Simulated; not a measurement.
# Cu4S8Y4, PBE: a self-consistent calculation at fixed positions

Program: an electronic-structure code (development build), plane waves with its own PAW datasets. The cell is a slab in vacuum. It was generated, and needn't be a real material.

## Input

Lengths are in Å, energies in eV and positions fractional. Keys for the starting density, mixing and convergence are left out.

```yaml
crystal:
  lattice:
    - [6.330121, 0.0, 0.0]
    - [0.065798, 13.466619, 0.0]
    - [0.0, 0.0, 19.36734964]
  atoms:
    - { symbol: Cu, position: [0.381724, 0.443608, 0.44735074] }
    - { symbol: Cu, position: [0.909326, 0.045339, 0.54924591] }
    - { symbol: Cu, position: [0.098504, 0.950345, 0.44495495] }
    - { symbol: Cu, position: [0.574249, 0.554782, 0.54568016] }
    - { symbol: S, position: [0.800251, 0.473808, 0.43989833] }
    - { symbol: S, position: [0.281924, 0.043798, 0.54768488] }
    - { symbol: S, position: [0.766345, 0.967023, 0.444953] }
    - { symbol: S, position: [0.229096, 0.542081, 0.56111703] }
    - { symbol: "Y", position: [0.512672, 0.126545, 0.45288354] }
    - { symbol: "Y", position: [0.99027, 0.359045, 0.55843475] }
    - { symbol: "Y", position: [0.022148, 0.629556, 0.43956247] }
    - { symbol: "Y", position: [0.55016, 0.867464, 0.55310594] }
    - { symbol: S, position: [0.192027, 0.311033, 0.43888297] }
    - { symbol: S, position: [0.700753, 0.217174, 0.55707575] }
    - { symbol: S, position: [0.244988, 0.785145, 0.45742632] }
    - { symbol: S, position: [0.758071, 0.697504, 0.55133573] }
kpoints:
  mp_grid: { grid: [3, 2, 1], shift: [0.5, 0.5, 0.0] }
magnetization:
  spin_polarized: false
scf:
  occupations: { method: fermi_dirac, width: 0.042 }
  lower_state_search: "off"
hamiltonian:
  pseudopotentials: { kind: paw }
  xc: pbe
efield:
  axis: 3
  dipole_correction: true
  amplitude: 0.158
basis:
  ecutwfc: 420
```

## Result

- Free energy: -49122.7378 eV per cell, -3070.1711 eV per atom (its zero depends on the PAW datasets)
- Energy extrapolated to zero smearing: -49122.7376 eV per cell
- Valence electrons: 168
- k-points at the start of the run: 3
- Spin: not polarised

Electrons near each atom are the smooth valence density's integral over a sphere (radii in Å: Cu 1.40, S 1.32, Y 1.40). The spheres may overlap, only waves up to 11 Å⁻¹ are summed, and the values aren't ionic charges.

| Atom | Electrons |
|---|---|
| Cu 1 | 18.37 |
| Cu 2 | 18.29 |
| Cu 3 | 18.54 |
| Cu 4 | 18.51 |
| S 5 | 5.27 |
| S 6 | 5.32 |
| S 7 | 5.46 |
| S 8 | 5.27 |
| Y 9 | 8.80 |
| Y 10 | 8.70 |
| Y 11 | 8.83 |
| Y 12 | 8.71 |
| S 13 | 5.31 |
| S 14 | 5.29 |
| S 15 | 5.31 |
| S 16 | 5.33 |

Long-wave Fourier components of the smooth valence density, as its integral over the cell times exp(-iG·r), in electrons:

| h k l | d, Å | Re | Im |
|---|---|---|---|
| 0 0 1 | 19.367 | -156 | -1.34 |
| 0 1 0 | 13.467 | -0.69 | 0.39 |
| 0 1 1 | 11.056 | 0.51 | 0.08 |
| 0 1 -1 | 11.056 | 0.04 | -1.13 |
| 0 0 2 | 9.684 | 125 | 2.17 |
| 0 1 2 | 7.862 | 0.42 | -0.18 |
| 0 1 -2 | 7.862 | 1.09 | 1.90 |
| 0 2 0 | 6.733 | 54.7 | -0.20 |
| 0 0 3 | 6.456 | -80.9 | -2.14 |
| 0 2 1 | 6.360 | -42.3 | -1.74 |
| 0 2 -1 | 6.360 | -60.6 | 2.78 |
| 1 0 0 | 6.330 | 3.26 | -2.12 |
| 1 0 1 | 6.017 | -15.8 | -0.98 |
| 1 0 -1 | 6.017 | 10.9 | 4.73 |

This state isn't known to be the ground state.
